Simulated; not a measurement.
# Sn3La, r2SCAN: a self-consistent calculation at fixed positions

Program: an electronic-structure code (development build), plane waves with its own PAW datasets. The cell is a known structure type with other elements put in, then strained and with its atoms displaced. It was generated, and needn't be a real material.

## Input

Lengths are in Å, energies in eV and positions fractional. Keys for the starting density, mixing and convergence are left out.

```yaml
crystal:
  lattice:
    - [4.61833, 0.000436, -0.002494]
    - [0.000436, 4.613973, -0.003394]
    - [-0.002494, -0.003394, 4.625857]
  atoms:
    - { symbol: Sn, position: [0.009474, 0.518875, 0.57461] }
    - { symbol: Sn, position: [0.530583, 0.955804, 0.455398] }
    - { symbol: Sn, position: [0.477091, 0.493581, 0.960917] }
    - { symbol: La, position: [0.941551, 0.99722, 0.008121] }
kpoints:
  mp_grid: { grid: [4, 4, 4], shift: [0.0, 0.5, 0.0] }
magnetization:
  spin_polarized: false
scf:
  occupations: { method: fermi_dirac, width: 0.0843 }
  lower_state_search: "off"
hamiltonian:
  pseudopotentials: { kind: paw }
  xc: r2scan
basis:
  ecutwfc: 500
```

## Result

- Free energy: -24381.4149 eV per cell, -6095.3537 eV per atom (its zero depends on the PAW datasets)
- Energy extrapolated to zero smearing: -24381.3833 eV per cell
- Valence electrons: 53
- k-points at the start of the run: 32
- Spin: not polarised

Electrons near each atom are the smooth valence density's integral over a sphere (radii in Å: Sn 1.40, La 1.40). The spheres may overlap, only waves up to 11 Å⁻¹ are summed, and the values aren't ionic charges.

| Atom | Electrons |
|---|---|
| Sn 1 | 12.40 |
| Sn 2 | 12.37 |
| Sn 3 | 12.37 |
| La 4 | 8.42 |

Long-wave Fourier components of the smooth valence density, as the integral over the cell of the density times exp(-iG·r), in electrons:

| h k l | d, Å | Re | Im |
|---|---|---|---|
| 0 0 1 | 4.626 | -2.66 | 4.17 |
| 1 0 0 | 4.618 | -4.10 | 2.40 |
| 0 1 0 | 4.614 | -4.24 | 3.91 |
| 1 0 -1 | 3.270 | -4.88 | -4.72 |
| 0 1 -1 | 3.269 | -4.56 | 5.14 |
| 1 0 1 | 3.267 | -2.67 | 3.32 |
| 1 1 0 | 3.264 | -4.56 | 4.17 |
| 0 1 1 | 3.264 | -4.01 | -12.1 |
| 1 -1 0 | 3.264 | -3.60 | 5.93 |
| 1 1 -1 | 2.669 | 24.3 | 1.57 |
| 1 -1 1 | 2.667 | 23.8 | -0.87 |
| 1 -1 -1 | 2.667 | 21.7 | -1.11 |
| 1 1 1 | 2.665 | 22.2 | 2.29 |
| 0 0 2 | 2.313 | 16.6 | 1.05 |

This state isn't known to be the ground state.
